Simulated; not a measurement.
# Ni2S2, PBEsol: a self-consistent calculation at fixed positions

Program: an electronic-structure code (development build), plane waves with its own PAW datasets. The cell is a known structure type with other elements put in, at an estimated volume. It was generated, and needn't be a real material.

## Input

Lengths are in Å, energies in eV and positions fractional. Keys for the starting density, mixing and convergence are left out.

```yaml
crystal:
  lattice:
    - [2.51575345, 2.51575345, 0.0]
    - [-2.51575345, 2.51575345, 0.0]
    - [0.0, 0.0, 5.03150691]
  atoms:
    - { symbol: Ni, position: [0.0, 0.0, 0.0], spin: 2.0 }
    - { symbol: Ni, position: [0.5, 0.5, 0.5], spin: 2.0 }
    - { symbol: S, position: [0.0, 0.0, 0.5] }
    - { symbol: S, position: [0.5, 0.5, 0.0] }
kpoints:
  mp_grid: { grid: [5, 5, 4], shift: [0.5, 0.5, 0.5] }
magnetization:
  spin_polarized: true
scf:
  occupations: { method: gaussian, width: 0.0133 }
hamiltonian:
  pseudopotentials: { kind: paw }
  xc: pbesol
basis:
  ecutwfc: 420
```

## Result

- Free energy: -13379.8410 eV per cell, -3344.9603 eV per atom (its zero depends on the PAW datasets)
- Energy extrapolated to zero smearing: -13379.8410 eV per cell
- Valence electrons: 48
- k-points at the start of the run: 12
- Spin: collinear
- Total spin moment of the cell: about 1.1 μB

Electrons near each atom are the smooth valence density's integral over a sphere (radii in Å: Ni 1.38, S 1.32). The spheres may overlap, only waves up to 11 Å⁻¹ are summed, and the values aren't ionic charges. The spin moments are the program's own, from other spheres that don't overlap.

| Atom | Electrons | Spin moment, μB |
|---|---|---|
| Ni 1 | 17.35 | 0.45 |
| Ni 2 | 17.35 | 0.45 |
| S 3 | 5.24 | 0.08 |
| S 4 | 5.24 | 0.08 |

Long-wave Fourier components of the smooth valence density, as the integral over the cell of the density times exp(-iG·r), in electrons:

| h k l | d, Å | Re | Im |
|---|---|---|---|
| 0 1 1 | 2.905 | 21.9 | 0.00 |
| 0 1 -1 | 2.905 | 21.9 | 0.00 |
| 1 0 1 | 2.905 | 21.9 | 0.00 |
| 1 0 -1 | 2.905 | 21.9 | 0.00 |
| 0 0 2 | 2.516 | 28.1 | 0.00 |
| 1 1 0 | 2.516 | 28.1 | 0.00 |
| 1 -1 0 | 2.516 | 28.1 | 0.00 |
| 1 1 2 | 1.779 | 19.7 | 0.00 |
| 1 1 -2 | 1.779 | 19.7 | 0.00 |
| 1 -1 2 | 1.779 | 19.7 | 0.00 |
| 1 -1 -2 | 1.779 | 19.7 | 0.00 |
| 0 2 0 | 1.779 | 19.7 | 0.00 |
| 2 0 0 | 1.779 | 19.7 | 0.00 |
| 0 1 3 | 1.517 | 15.9 | 0.00 |

This state isn't known to be the ground state.
